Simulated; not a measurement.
# Nb2P2, a composed functional: a self-consistent calculation at fixed positions

Program: an electronic-structure code (development build), plane waves with its own PAW datasets. The cell is strained, with displaced atoms. It was generated, and needn't be a real material.

## Input

Lengths are in Å, energies in eV and positions fractional. Keys for the starting density, mixing and convergence are left out.

```yaml
crystal:
  lattice:
    - [0.002506, 3.349554, -0.020824]
    - [3.366668, 0.002506, 0.006735]
    - [1.673061, 1.711665, -5.760157]
  atoms:
    - { symbol: Nb, position: [0.981641, 0.960471, 0.005254] }
    - { symbol: Nb, position: [0.744463, 0.258485, 0.496614] }
    - { symbol: P, position: [0.511743, 0.484086, 0.015569] }
    - { symbol: P, position: [0.237209, 0.735233, 0.498949] }
kpoints:
  mp_grid: { grid: [6, 6, 3], shift: [0.0, 0.0, 0.0] }
magnetization:
  spin_polarized: false
scf:
  occupations: { method: fermi_dirac }
  lower_state_search: "off"
hamiltonian:
  pseudopotentials: { kind: paw }
  xc:
    exchange: { pbe: { weight: 1.0, kappa: 1.253, mu: 0.1853 } }
    correlation: { pbe: { weight: 1.0, beta: 0.0589 } }
basis:
  ecutwfc: 420
```

## Result

- Free energy: -10577.3098 eV per cell, -2644.3274 eV per atom (its zero depends on the PAW datasets)
- Energy extrapolated to zero smearing: -10577.2787 eV per cell
- Valence electrons: 36
- k-points at the start of the run: 56
- Spin: not polarised

Electrons near each atom are the smooth valence density's integral over a sphere (radii in Å: Nb 1.40, P 1.39). The spheres may overlap, only waves up to 11 Å⁻¹ are summed, and the values aren't ionic charges.

| Atom | Electrons |
|---|---|
| Nb 1 | 11.71 |
| Nb 2 | 11.68 |
| P 3 | 5.14 |
| P 4 | 5.10 |

Long-wave Fourier components of the smooth valence density, as its integral over the cell times exp(-iG·r), in electrons:

| h k l | d, Å | Re | Im |
|---|---|---|---|
| 0 0 1 | 5.753 | -0.02 | -0.97 |
| 0 1 0 | 3.235 | 4.46 | -3.65 |
| 0 1 1 | 3.228 | 5.59 | 6.89 |
| 1 0 1 | 3.227 | 5.53 | -4.30 |
| 1 0 0 | 3.205 | 5.14 | 6.31 |
| 0 0 2 | 2.876 | 16.2 | -0.45 |
| 1 0 2 | 2.538 | 4.06 | 4.93 |
| 0 1 -1 | 2.535 | 4.67 | 5.66 |
| 0 1 2 | 2.525 | 4.05 | -3.22 |
| 1 0 -1 | 2.507 | 4.21 | -3.46 |
| 1 1 1 | 2.376 | -0.26 | 1.35 |
| 1 -1 0 | 2.373 | -0.03 | -1.22 |
| 1 -1 1 | 2.202 | 9.82 | -0.41 |
| 1 1 2 | 2.201 | 9.73 | 1.39 |

This state isn't known to be the ground state.
